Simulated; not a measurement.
# Ge2Cd2Sn4, r2SCAN: a self-consistent calculation at fixed positions

Program: an electronic-structure code (development build), plane waves with its own PAW datasets. The cell is a known structure type with other elements put in, then strained and with its atoms displaced. It was generated, and needn't be a real material.

## Input

Lengths are in Å, energies in eV and positions fractional. Keys for the starting density, mixing and convergence are left out.

```yaml
crystal:
  lattice:
    - [-0.021773, 6.00249, -0.034551]
    - [6.092884, -0.021773, 0.017775]
    - [3.018882, 3.022769, -5.578398]
  atoms:
    - { symbol: Ge, position: [0.486927, 0.507196, 0.98599] }
    - { symbol: Ge, position: [0.270883, 0.759291, 0.499851] }
    - { symbol: Cd, position: [0.985877, 0.003416, 0.014494] }
    - { symbol: Cd, position: [0.752058, 0.249857, 0.501376] }
    - { symbol: Sn, position: [0.385206, 0.415734, 0.750888] }
    - { symbol: Sn, position: [0.597606, 0.121022, 0.247025] }
    - { symbol: Sn, position: [0.88007, 0.847898, 0.743349] }
    - { symbol: Sn, position: [0.151033, 0.619354, 0.245947] }
kpoints:
  mp_grid: { grid: [4, 4, 3], shift: [0.5, 0.0, 0.5] }
magnetization:
  spin_polarized: false
scf:
  occupations: { method: fermi_dirac }
  lower_state_search: "off"
hamiltonian:
  pseudopotentials: { kind: paw }
  xc: r2scan
basis:
  ecutwfc: 500
```

## Result

- Free energy: -49292.1428 eV per cell, -6161.5179 eV per atom (its zero depends on the PAW datasets)
- Energy extrapolated to zero smearing: -49292.0856 eV per cell
- Valence electrons: 124
- k-points at the start of the run: 24
- Spin: not polarised

Electrons near each atom are the smooth valence density's integral over a sphere (radii in Å: Ge 1.40, Cd 1.40, Sn 1.40). The spheres may overlap, only waves up to 11 Å⁻¹ are summed, and the values aren't ionic charges.

| Atom | Electrons |
|---|---|
| Ge 1 | 13.54 |
| Ge 2 | 13.45 |
| Cd 3 | 18.99 |
| Cd 4 | 18.99 |
| Sn 5 | 12.62 |
| Sn 6 | 12.56 |
| Sn 7 | 12.48 |
| Sn 8 | 12.48 |

Long-wave Fourier components of the smooth valence density, as its integral over the cell times exp(-iG·r), in electrons:

| h k l | d, Å | Re | Im |
|---|---|---|---|
| 0 0 1 | 5.570 | -0.03 | -0.39 |
| 0 1 0 | 5.359 | 2.55 | -1.55 |
| 0 1 1 | 5.332 | 0.48 | -0.85 |
| 1 0 1 | 5.309 | 3.17 | -5.41 |
| 1 0 0 | 5.259 | 0.82 | 3.36 |
| 1 -1 0 | 4.291 | -0.26 | 4.71 |
| 1 1 1 | 4.261 | 0.53 | 6.12 |
| 1 -1 1 | 3.420 | 49.6 | 37.1 |
| 1 1 2 | 3.391 | 49.7 | -36.8 |
| 1 -1 -1 | 3.379 | 48.1 | -32.7 |
| 1 1 0 | 3.377 | 50.4 | 34.3 |
| 0 1 -1 | 3.179 | 5.69 | 8.39 |
| 1 0 2 | 3.174 | 5.93 | 1.38 |
| 0 1 2 | 3.163 | 7.25 | -11.0 |

This state isn't known to be the ground state.
